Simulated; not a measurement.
# AuPbHo, PBE: a self-consistent calculation at fixed positions

Program: an electronic-structure code (development build), plane waves with its own PAW datasets. The cell is a known structure type with other elements put in, then strained and with its atoms displaced. It was generated, and needn't be a real material.

## Input

Lengths are in Å, energies in eV and positions fractional. Keys for the starting density, mixing and convergence are left out.

```yaml
crystal:
  lattice:
    - [0.152732, 3.373069, 3.480143]
    - [3.490258, 0.259743, 3.373132]
    - [3.631431, 3.407231, 0.11857]
  atoms:
    - { symbol: Au, position: [0.24931, 0.259118, 0.247635] }
    - { symbol: Pb, position: [0.034949, 0.0053, 0.964526] }
    - { symbol: Ho, position: [0.520895, 0.491151, 0.490277] }
kpoints:
  mp_grid: { grid: [5, 5, 5], shift: [0.5, 0.0, 0.0] }
magnetization:
  spin_polarized: false
scf:
  occupations: { method: fermi_dirac, width: 0.0209 }
  lower_state_search: "off"
hamiltonian:
  pseudopotentials: { kind: paw }
  xc: pbe
basis:
  ecutwfc: 420
```

## Result

- Free energy: -36373.7975 eV per cell, -12124.5992 eV per atom (its zero depends on the PAW datasets)
- Energy extrapolated to zero smearing: -36373.7591 eV per cell
- Valence electrons: 54
- k-points at the start of the run: 63
- Spin: not polarised

Electrons near each atom are the smooth valence density's integral over a sphere (radii in Å: Au 1.40, Pb 1.40, Ho 1.40). The spheres may overlap, only waves up to 11 Å⁻¹ are summed, and the values aren't ionic charges.

| Atom | Electrons |
|---|---|
| Au 1 | 18.03 |
| Pb 2 | 12.17 |
| Ho 3 | 19.00 |

Long-wave Fourier components of the smooth valence density, as its integral over the cell times exp(-iG·r), in electrons:

| h k l | d, Å | Re | Im |
|---|---|---|---|
| 1 1 1 | 4.094 | -5.85 | 14.5 |
| 0 0 1 | 3.899 | -6.34 | -13.0 |
| 1 0 0 | 3.856 | -6.36 | -14.0 |
| 0 1 0 | 3.687 | -7.07 | -14.8 |
| 0 1 1 | 3.474 | 10.1 | 3.88 |
| 1 1 0 | 3.361 | 9.81 | -2.54 |
| 1 0 1 | 3.246 | 9.83 | -1.22 |
| 1 1 2 | 2.482 | 27.1 | 1.45 |
| 2 1 1 | 2.418 | 26.1 | -3.38 |
| 1 0 -1 | 2.417 | 25.7 | -4.73 |
| 1 2 1 | 2.414 | 26.4 | -0.76 |
| 1 -1 0 | 2.275 | 24.3 | -2.46 |
| 0 1 -1 | 2.260 | 24.2 | -1.97 |
| 1 2 2 | 2.143 | -6.13 | -8.04 |

This state isn't known to be the ground state.
